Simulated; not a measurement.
# Fe2F4, r2SCAN: a self-consistent calculation at fixed positions

Program: an electronic-structure code (development build), plane waves with its own PAW datasets. The cell is a known structure type with other elements put in, at an estimated volume. It was generated, and needn't be a real material.

## Input

Lengths are in Å, energies in eV and positions fractional. Keys for the starting density, mixing and convergence are left out.

```yaml
crystal:
  lattice:
    - [2.860553, 0.0, 0.0]
    - [0.0, 3.968655, 0.0]
    - [0.0, 0.0, 4.652393]
  atoms:
    - { symbol: Fe, position: [0.0, 0.0, 0.0], spin: 4.0 }
    - { symbol: Fe, position: [0.5, 0.5, 0.5], spin: -4.0 }
    - { symbol: F, position: [0.0, 0.22, 0.36] }
    - { symbol: F, position: [0.5, 0.28, 0.86] }
    - { symbol: F, position: [0.0, 0.78, 0.64] }
    - { symbol: F, position: [0.5, 0.72, 0.14] }
kpoints:
  mp_grid: { grid: [6, 5, 4], shift: [0.0, 0.0, 0.5] }
magnetization:
  spin_polarized: true
scf:
  occupations: { method: fermi_dirac, width: 0.0746 }
hamiltonian:
  pseudopotentials: { kind: paw }
  xc: r2scan
basis:
  ecutwfc: 500
```

## Result

- Free energy: -12210.7078 eV per cell, -2035.1180 eV per atom (its zero depends on the PAW datasets)
- Energy extrapolated to zero smearing: -12210.7063 eV per cell
- Valence electrons: 60
- k-points at the start of the run: 60 (the crystal's symmetry wasn't imposed)
- Spin: collinear
- Total spin moment of the cell: about 0.0 μB

Electrons near each atom are the smooth valence density's integral over a sphere (radii in Å: Fe 1.40, F 0.96). The spheres may overlap, only waves up to 11 Å⁻¹ are summed, and the values aren't ionic charges. The spin moments are the program's own, from other spheres that don't overlap.

| Atom | Electrons | Spin moment, μB |
|---|---|---|
| Fe 1 | 16.59 | 3.25 |
| Fe 2 | 16.59 | -3.25 |
| F 3 | 6.89 | -0.02 |
| F 4 | 6.89 | 0.02 |
| F 5 | 6.89 | -0.02 |
| F 6 | 6.89 | 0.02 |

Long-wave Fourier components of the smooth valence density, as the integral over the cell of the density times exp(-iG·r), in electrons:

| h k l | d, Å | Re | Im |
|---|---|---|---|
| 0 1 1 | 3.019 | 20.2 | 0.00 |
| 0 1 -1 | 3.019 | 20.2 | 0.00 |
| 1 0 1 | 2.437 | 7.79 | 0.00 |
| 1 0 -1 | 2.437 | 7.79 | 0.00 |
| 0 0 2 | 2.326 | 16.1 | 0.00 |
| 1 1 0 | 2.321 | 22.7 | 0.00 |
| 1 -1 0 | 2.321 | 22.7 | 0.00 |
| 1 1 1 | 2.077 | -12.7 | 0.00 |
| 1 1 -1 | 2.077 | 12.7 | 0.00 |
| 1 -1 1 | 2.077 | 12.6 | 0.00 |
| 1 -1 -1 | 2.077 | -12.6 | 0.00 |
| 0 1 2 | 2.007 | 15.8 | 0.00 |
| 0 1 -2 | 2.007 | -15.8 | 0.00 |
| 0 2 0 | 1.984 | 2.01 | 0.00 |

This state isn't known to be the ground state.
